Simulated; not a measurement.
# Br4Zn8N4, a composed functional: a self-consistent calculation at fixed positions

Program: an electronic-structure code (development build), plane waves with its own PAW datasets. The cell is strained, with displaced atoms. It was generated, and needn't be a real material.

## Input

Lengths are in Å, energies in eV and positions fractional. Keys for the starting density, mixing and convergence are left out.

```yaml
crystal:
  lattice:
    - [6.240896, -0.034154, -0.062515]
    - [-0.041993, 7.545975, -0.162824]
    - [-0.061229, -0.129706, 6.080442]
  atoms:
    - { symbol: Br, position: [0.450764, 0.391047, 0.387141] }
    - { symbol: Br, position: [0.580322, 0.628794, 0.861097] }
    - { symbol: Br, position: [0.082671, 0.876719, 0.891398] }
    - { symbol: Br, position: [0.91707, 0.091145, 0.370082] }
    - { symbol: Zn, position: [0.624163, 0.691698, 0.353286] }
    - { symbol: Zn, position: [0.354166, 0.33665, 0.832452] }
    - { symbol: Zn, position: [0.865776, 0.166978, 0.856721] }
    - { symbol: Zn, position: [0.143874, 0.815804, 0.358069] }
    - { symbol: Zn, position: [0.504488, 0.945203, 0.652065] }
    - { symbol: Zn, position: [0.517995, 0.020886, 0.176937] }
    - { symbol: Zn, position: [0.011831, 0.446123, 0.167279] }
    - { symbol: Zn, position: [0.968521, 0.548131, 0.689445] }
    - { symbol: "N", position: [0.434223, 0.873211, 0.372472] }
    - { symbol: "N", position: [0.558689, 0.135732, 0.890087] }
    - { symbol: "N", position: [0.044256, 0.379068, 0.883002] }
    - { symbol: "N", position: [0.930465, 0.629641, 0.381129] }
kpoints:
  mp_grid: { grid: [3, 3, 3], shift: [0.5, 0.0, 0.5] }
magnetization:
  spin_polarized: false
scf:
  occupations: { method: fermi_dirac }
  lower_state_search: "off"
hamiltonian:
  pseudopotentials: { kind: paw }
  xc: { exchange: rpw86, correlation: lyp }
basis:
  ecutwfc: 420
```

## Result

- Free energy: -39621.8585 eV per cell, -2476.3662 eV per atom (its zero depends on the PAW datasets)
- Energy extrapolated to zero smearing: -39621.8585 eV per cell
- Valence electrons: 144
- k-points at the start of the run: 14
- Spin: not polarised

Electrons near each atom are the smooth valence density's integral over a sphere (radii in Å: Br 1.40, Zn 1.40, N 1.02). The spheres may overlap, only waves up to 11 Å⁻¹ are summed, and the values aren't ionic charges.

| Atom | Electrons |
|---|---|
| Br 1 | 6.12 |
| Br 2 | 6.14 |
| Br 3 | 6.12 |
| Br 4 | 6.13 |
| Zn 5 | 11.79 |
| Zn 6 | 11.37 |
| Zn 7 | 11.57 |
| Zn 8 | 11.76 |
| Zn 9 | 11.72 |
| Zn 10 | 11.83 |
| Zn 11 | 11.78 |
| Zn 12 | 11.67 |
| N 13 | 5.25 |
| N 14 | 4.84 |
| N 15 | 5.05 |
| N 16 | 4.89 |

Long-wave Fourier components of the smooth valence density, as its integral over the cell times exp(-iG·r), in electrons:

| h k l | d, Å | Re | Im |
|---|---|---|---|
| 0 1 0 | 7.540 | 0.93 | 4.82 |
| 1 0 0 | 6.240 | -0.97 | 2.99 |
| 0 0 1 | 6.075 | -1.09 | 0.29 |
| 1 -1 0 | 4.835 | -25.1 | 4.88 |
| 0 1 -1 | 4.834 | -20.6 | -22.7 |
| 1 1 0 | 4.780 | -24.7 | -1.66 |
| 0 1 1 | 4.634 | 17.7 | -30.7 |
| 1 0 -1 | 4.398 | 5.94 | -1.76 |
| 1 0 1 | 4.309 | 4.21 | 1.67 |
| 1 1 -1 | 3.837 | 8.08 | 7.46 |
| 1 -1 1 | 3.805 | -5.89 | 11.9 |
| 0 2 0 | 3.770 | 10.6 | 5.21 |
| 1 -1 -1 | 3.762 | 2.95 | 5.46 |
| 1 1 1 | 3.680 | -8.17 | 6.32 |

This state isn't known to be the ground state.
